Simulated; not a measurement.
# Au2I2, HSE06: a self-consistent calculation at fixed positions

Program: an electronic-structure code (development build), plane waves with its own PAW datasets. The cell is a known structure type with other elements put in, at an estimated volume. It was generated, and needn't be a real material.

## Input

Lengths are in Å, energies in eV and positions fractional. Keys for the starting density, mixing and convergence are left out.

```yaml
crystal:
  lattice:
    - [4.973963, 0.0, 0.0]
    - [0.0, 4.973963, 0.0]
    - [0.0, 0.0, 4.285618]
  atoms:
    - { symbol: Au, position: [0.0, 0.0, 0.0] }
    - { symbol: I, position: [0.0, 0.5, 0.5] }
    - { symbol: I, position: [0.5, 0.0, 0.5] }
    - { symbol: Au, position: [0.5, 0.5, 0.0] }
kpoints:
  mp_grid: { grid: [2, 2, 3], shift: [0, 0, 0] }
magnetization:
  spin_polarized: false
scf:
  occupations: { method: fermi_dirac, width: 0.0335 }
hamiltonian:
  pseudopotentials: { kind: paw }
  xc: hse06
basis:
  ecutwfc: 420
```

## Result

The hybrid ran on the mesh above. Its free energy and density were then corrected to a 4×4×4 mesh, by adding the change that a PBE run showed between the two meshes.

- Free energy: -41336.8138 eV per cell, -10334.2034 eV per atom (its zero depends on the PAW datasets)
- Valence electrons: 72
- k-points at the start of the run: 6
- Spin: not polarised

Electrons near each atom are the smooth valence density's integral over a sphere (radii in Å: Au 1.40, I 1.40). The spheres may overlap, only waves up to 11 Å⁻¹ are summed, and the values aren't ionic charges.

| Atom | Electrons |
|---|---|
| Au 1 | 17.58 |
| I 2 | 14.98 |
| I 3 | 14.98 |
| Au 4 | 17.58 |

Long-wave Fourier components of the smooth valence density, as its integral over the cell times exp(-iG·r), in electrons:

| h k l | d, Å | Re | Im |
|---|---|---|---|
| 0 0 1 | 4.286 | 3.98 | 0.00 |
| 1 1 0 | 3.517 | 3.74 | 0.00 |
| 1 -1 0 | 3.517 | 3.74 | 0.00 |
| 1 1 1 | 2.719 | 39.8 | 0.00 |
| 1 1 -1 | 2.719 | 39.8 | 0.00 |
| 1 -1 1 | 2.719 | 39.8 | 0.00 |
| 1 -1 -1 | 2.719 | 39.8 | 0.00 |
| 0 2 0 | 2.487 | 36.2 | 0.00 |
| 2 0 0 | 2.487 | 36.2 | 0.00 |
| 0 2 1 | 2.151 | 1.88 | 0.00 |
| 0 2 -1 | 2.151 | 1.88 | 0.00 |
| 2 0 1 | 2.151 | 1.88 | 0.00 |
| 2 0 -1 | 2.151 | 1.88 | 0.00 |
| 0 0 2 | 2.143 | 30.0 | 0.00 |

This state isn't known to be the ground state.
